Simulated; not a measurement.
# In6B6, r2SCAN: a self-consistent calculation at fixed positions

Program: an electronic-structure code (development build), plane waves with its own PAW datasets. The cell is a known structure type with other elements put in, then strained and with its atoms displaced. It was generated, and needn't be a real material.

## Input

Lengths are in Å, energies in eV and positions fractional. Keys for the starting density, mixing and convergence are left out.

```yaml
crystal:
  lattice:
    - [0.001055, 3.442178, 0.010325]
    - [7.533767, -1.718837, -0.051483]
    - [-2.204087, -0.026322, -8.672631]
  atoms:
    - { symbol: In, position: [0.392268, 0.920787, 0.161254] }
    - { symbol: In, position: [0.595686, 0.074623, 0.818574] }
    - { symbol: In, position: [0.139362, 0.292379, 0.557507] }
    - { symbol: In, position: [0.842978, 0.729116, 0.444733] }
    - { symbol: B, position: [0.794464, 0.531862, 0.208408] }
    - { symbol: B, position: [0.216219, 0.473207, 0.79965] }
    - { symbol: B, position: [0.366943, 0.881158, 0.41181] }
    - { symbol: B, position: [0.594696, 0.154722, 0.617047] }
    - { symbol: In, position: [0.102557, 0.294778, 0.176795] }
    - { symbol: In, position: [0.787301, 0.679563, 0.828201] }
    - { symbol: B, position: [0.884294, 0.726844, 0.050715] }
    - { symbol: B, position: [0.116466, 0.276651, 0.91997] }
kpoints:
  mp_grid: { grid: [5, 3, 2], shift: [0.0, 0.0, 0.0] }
magnetization:
  spin_polarized: false
scf:
  occupations: { method: gaussian, width: 0.1322 }
  lower_state_search: "off"
hamiltonian:
  pseudopotentials: { kind: paw }
  xc: r2scan
basis:
  ecutwfc: 500
```

## Result

- Free energy: -34591.9862 eV per cell, -2882.6655 eV per atom (its zero depends on the PAW datasets)
- Energy extrapolated to zero smearing: -34591.9544 eV per cell
- Valence electrons: 96
- k-points at the start of the run: 16
- Spin: not polarised

Electrons near each atom are the smooth valence density's integral over a sphere (radii in Å: In 1.40, B 1.15). The spheres may overlap, only waves up to 11 Å⁻¹ are summed, and the values aren't ionic charges.

| Atom | Electrons |
|---|---|
| In 1 | 11.61 |
| In 2 | 11.74 |
| In 3 | 11.72 |
| In 4 | 11.77 |
| B 5 | 2.38 |
| B 6 | 2.57 |
| B 7 | 2.68 |
| B 8 | 2.81 |
| In 9 | 11.55 |
| In 10 | 11.84 |
| B 11 | 2.77 |
| B 12 | 2.57 |

Long-wave Fourier components of the smooth valence density, as its integral over the cell times exp(-iG·r), in electrons:

| h k l | d, Å | Re | Im |
|---|---|---|---|
| 0 0 1 | 8.686 | 2.03 | 1.52 |
| 0 1 0 | 7.314 | 5.24 | -0.33 |
| 0 1 -1 | 6.404 | 1.74 | 2.04 |
| 0 1 1 | 5.030 | 7.73 | -0.64 |
| 0 0 2 | 4.343 | -6.67 | -0.69 |
| 0 1 -2 | 4.204 | 14.4 | 4.50 |
| 0 2 -1 | 3.704 | -8.98 | -4.37 |
| 0 2 0 | 3.657 | -19.7 | 0.43 |
| 0 1 2 | 3.393 | -20.8 | 1.05 |
| 1 -1 0 | 3.351 | 2.48 | 2.82 |
| 1 0 0 | 3.350 | 5.90 | 2.81 |
| 0 2 -2 | 3.202 | -32.9 | 3.15 |
| 1 0 -1 | 3.191 | 5.53 | 5.28 |
| 1 -1 1 | 3.180 | -8.03 | 1.98 |

This state isn't known to be the ground state.
